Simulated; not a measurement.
# Rh4Se4Sb4, r2SCAN: a self-consistent calculation at fixed positions

Program: an electronic-structure code (development build), plane waves with its own PAW datasets. The cell is a known structure type with other elements put in, then strained and with its atoms displaced. It was generated, and needn't be a real material.

## Input

Lengths are in Å, energies in eV and positions fractional. Keys for the starting density, mixing and convergence are left out.

```yaml
crystal:
  lattice:
    - [6.246089, -0.000428, -0.001672]
    - [-0.000428, 6.246711, -0.010272]
    - [-0.001672, -0.010272, 6.246305]
  atoms:
    - { symbol: Rh, position: [0.980906, 0.979413, 0.968562] }
    - { symbol: Rh, position: [0.512507, 0.013524, 0.48241] }
    - { symbol: Rh, position: [0.498827, 0.536328, 0.053137] }
    - { symbol: Rh, position: [0.013737, 0.502192, 0.523717] }
    - { symbol: Se, position: [0.379165, 0.391873, 0.377249] }
    - { symbol: Se, position: [0.086393, 0.627945, 0.9056] }
    - { symbol: Se, position: [0.863237, 0.120001, 0.599515] }
    - { symbol: Se, position: [0.620652, 0.890164, 0.106563] }
    - { symbol: Sb, position: [0.630897, 0.618732, 0.645141] }
    - { symbol: Sb, position: [0.892105, 0.372605, 0.147621] }
    - { symbol: Sb, position: [0.126308, 0.882125, 0.380397] }
    - { symbol: Sb, position: [0.384062, 0.12647, 0.861241] }
kpoints:
  mp_grid: { grid: [3, 3, 3], shift: [0.5, 0.5, 0.5] }
magnetization:
  spin_polarized: false
scf:
  occupations: { method: gaussian, width: 0.0279 }
  lower_state_search: "off"
hamiltonian:
  pseudopotentials: { kind: paw }
  xc: r2scan
basis:
  ecutwfc: 500
```

## Result

- Free energy: -73575.9306 eV per cell, -6131.3275 eV per atom (its zero depends on the PAW datasets)
- Energy extrapolated to zero smearing: -73575.9306 eV per cell
- Valence electrons: 192
- k-points at the start of the run: 14
- Spin: not polarised

Electrons near each atom are the smooth valence density's integral over a sphere (radii in Å: Rh 1.40, Se 1.40, Sb 1.40). The spheres may overlap, only waves up to 11 Å⁻¹ are summed, and the values aren't ionic charges.

| Atom | Electrons |
|---|---|
| Rh 1 | 16.42 |
| Rh 2 | 16.44 |
| Rh 3 | 16.41 |
| Rh 4 | 16.43 |
| Se 5 | 15.23 |
| Se 6 | 15.28 |
| Se 7 | 15.23 |
| Se 8 | 15.29 |
| Sb 9 | 13.09 |
| Sb 10 | 13.17 |
| Sb 11 | 13.14 |
| Sb 12 | 13.11 |

Long-wave Fourier components of the smooth valence density, as its integral over the cell times exp(-iG·r), in electrons:

| h k l | d, Å | Re | Im |
|---|---|---|---|
| 0 1 0 | 6.247 | 0.70 | 3.97 |
| 0 0 1 | 6.246 | -0.93 | -2.96 |
| 1 0 0 | 6.246 | 1.39 | 4.80 |
| 0 1 -1 | 4.424 | 1.24 | 7.71 |
| 1 0 -1 | 4.418 | 4.32 | -7.60 |
| 1 -1 0 | 4.417 | -2.17 | 5.46 |
| 1 1 0 | 4.417 | -2.75 | 9.41 |
| 1 0 1 | 4.415 | -2.40 | 11.0 |
| 0 1 1 | 4.410 | -1.25 | 17.6 |
| 1 1 -1 | 3.611 | 11.0 | 3.01 |
| 1 -1 1 | 3.610 | 21.8 | -0.67 |
| 1 -1 -1 | 3.603 | 9.82 | 1.12 |
| 1 1 1 | 3.602 | 9.28 | -5.03 |
| 0 2 0 | 3.123 | 48.6 | -4.73 |

This state isn't known to be the ground state.
